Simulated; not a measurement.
# Ga4Rh2Sc2, PBE: a self-consistent calculation at fixed positions

Program: an electronic-structure code (development build), plane waves with its own PAW datasets. The cell is a known structure type with other elements put in, then strained and with its atoms displaced. It was generated, and needn't be a real material.

## Input

Lengths are in Å, energies in eV and positions fractional. Keys for the starting density, mixing and convergence are left out.

```yaml
crystal:
  lattice:
    - [4.077464, 0.056587, 0.010177]
    - [1.971787, -4.715397, -0.138212]
    - [-0.016304, -0.194037, -6.610954]
  atoms:
    - { symbol: Ga, position: [0.398287, 0.2885, 0.058752] }
    - { symbol: Ga, position: [0.643375, 0.735421, 0.543157] }
    - { symbol: Ga, position: [0.618516, 0.748609, 0.945865] }
    - { symbol: Ga, position: [0.359276, 0.269614, 0.447086] }
    - { symbol: Rh, position: [0.23664, 0.586299, 0.748303] }
    - { symbol: Rh, position: [0.805577, 0.399516, 0.239174] }
    - { symbol: Sc, position: [0.910854, 0.17753, 0.743638] }
    - { symbol: Sc, position: [0.106973, 0.806039, 0.241828] }
kpoints:
  mp_grid: { grid: [5, 4, 3], shift: [0.0, 0.5, 0.0] }
magnetization:
  spin_polarized: false
scf:
  occupations: { method: fermi_dirac }
  lower_state_search: "off"
hamiltonian:
  pseudopotentials: { kind: paw }
  xc: pbe
basis:
  ecutwfc: 420
```

## Result

- Free energy: -32214.6581 eV per cell, -4026.8323 eV per atom (its zero depends on the PAW datasets)
- Energy extrapolated to zero smearing: -32214.5849 eV per cell
- Valence electrons: 108
- k-points at the start of the run: 30
- Spin: not polarised

Electrons near each atom are the smooth valence density's integral over a sphere (radii in Å: Ga 1.40, Rh 1.40, Sc 1.40). The spheres may overlap, only waves up to 11 Å⁻¹ are summed, and the values aren't ionic charges.

| Atom | Electrons |
|---|---|
| Ga 1 | 12.56 |
| Ga 2 | 12.37 |
| Ga 3 | 12.36 |
| Ga 4 | 12.43 |
| Rh 5 | 16.61 |
| Rh 6 | 16.69 |
| Sc 7 | 9.57 |
| Sc 8 | 9.60 |

Long-wave Fourier components of the smooth valence density, as its integral over the cell times exp(-iG·r), in electrons:

| h k l | d, Å | Re | Im |
|---|---|---|---|
| 0 0 1 | 6.602 | 0.59 | -0.99 |
| 0 1 0 | 4.736 | -21.8 | -0.34 |
| 0 1 1 | 3.961 | -14.2 | 1.33 |
| 1 0 0 | 3.783 | -10.8 | -0.47 |
| 0 1 -1 | 3.744 | 12.2 | -0.85 |
| 1 1 0 | 3.707 | -3.29 | 1.33 |
| 1 0 -1 | 3.321 | -8.02 | 2.83 |
| 0 0 2 | 3.301 | -6.43 | -2.54 |
| 1 1 1 | 3.260 | -1.12 | 2.18 |
| 1 0 1 | 3.244 | 3.85 | -0.68 |
| 1 1 -1 | 3.205 | 8.24 | -0.54 |
| 0 1 2 | 2.787 | 7.07 | 3.60 |
| 0 1 -2 | 2.636 | 10.3 | -0.37 |
| 1 -1 0 | 2.530 | 10.7 | 3.42 |

This state isn't known to be the ground state.
